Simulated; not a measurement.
# Ag2Se4Fe2, a composed functional: a self-consistent calculation at fixed positions

Program: an electronic-structure code (development build), plane waves with its own PAW datasets. The cell is a known structure type with other elements put in, at an estimated volume. It was generated, and needn't be a real material.

## Input

Lengths are in Å, energies in eV and positions fractional. Keys for the starting density, mixing and convergence are left out.

```yaml
crystal:
  lattice:
    - [0.0, 5.971739, 0.0]
    - [5.971739, 0.0, 0.0]
    - [2.985869, 2.985869, -5.433649]
  atoms:
    - { symbol: Ag, position: [0.0, 0.0, 0.0] }
    - { symbol: Ag, position: [0.75, 0.25, 0.5] }
    - { symbol: Se, position: [0.375, 0.415, 0.75] }
    - { symbol: Se, position: [0.585, 0.125, 0.25] }
    - { symbol: Se, position: [0.875, 0.835, 0.75] }
    - { symbol: Se, position: [0.165, 0.625, 0.25] }
    - { symbol: Fe, position: [0.5, 0.5, 0.0] }
    - { symbol: Fe, position: [0.25, 0.75, 0.5] }
kpoints:
  mp_grid: { grid: [2, 2, 2], shift: [0, 0, 0] }
magnetization:
  spin_polarized: false
scf:
  occupations: { method: fermi_dirac }
hamiltonian:
  pseudopotentials: { kind: paw }
  xc:
    exchange: hjs_pbesol
    correlation: pbesol
    exx: { coeff: 0.207, omega: 0.225 }
basis:
  ecutwfc: 420
```

## Result

The hybrid ran on the mesh above. Its free energy and density were then corrected to a 4×4×4 mesh, by adding the change that a PBEsol run showed between the two meshes.

- Free energy: -45731.8115 eV per cell, -5716.4764 eV per atom (its zero depends on the PAW datasets)
- Valence electrons: 134
- k-points at the start of the run: 4
- Spin: not polarised

Electrons near each atom are the smooth valence density's integral over a sphere (radii in Å: Ag 1.40, Se 1.40, Fe 1.40). The spheres may overlap, only waves up to 11 Å⁻¹ are summed, and the values aren't ionic charges.

| Atom | Electrons |
|---|---|
| Ag 1 | 18.03 |
| Ag 2 | 18.03 |
| Se 3 | 15.04 |
| Se 4 | 15.04 |
| Se 5 | 15.04 |
| Se 6 | 15.04 |
| Fe 7 | 15.61 |
| Fe 8 | 15.61 |

Long-wave Fourier components of the smooth valence density, as the integral over the cell of the density times exp(-iG·r), in electrons:

| h k l | d, Å | Re | Im |
|---|---|---|---|
| 0 1 0 | 5.234 | -2.56 | 2.56 |
| 0 1 1 | 5.234 | -2.56 | -2.56 |
| 1 0 0 | 5.234 | -2.56 | -2.56 |
| 1 0 1 | 5.234 | -2.56 | 2.56 |
| 1 1 0 | 3.334 | 51.1 | 44.8 |
| 1 1 2 | 3.334 | 51.1 | -44.8 |
| 1 -1 1 | 3.334 | 51.1 | 44.8 |
| 1 -1 -1 | 3.334 | 51.1 | -44.8 |
| 0 1 2 | 3.097 | 5.30 | -5.30 |
| 0 1 -1 | 3.097 | 5.30 | 5.30 |
| 1 0 2 | 3.097 | 5.30 | 5.30 |
| 1 0 -1 | 3.097 | 5.30 | -5.30 |
| 0 2 1 | 2.986 | 7.37 | 0.00 |
| 2 0 1 | 2.986 | 7.37 | 0.00 |

This state isn't known to be the ground state. Spin polarisation was switched off, and a magnetic state may lie much lower.
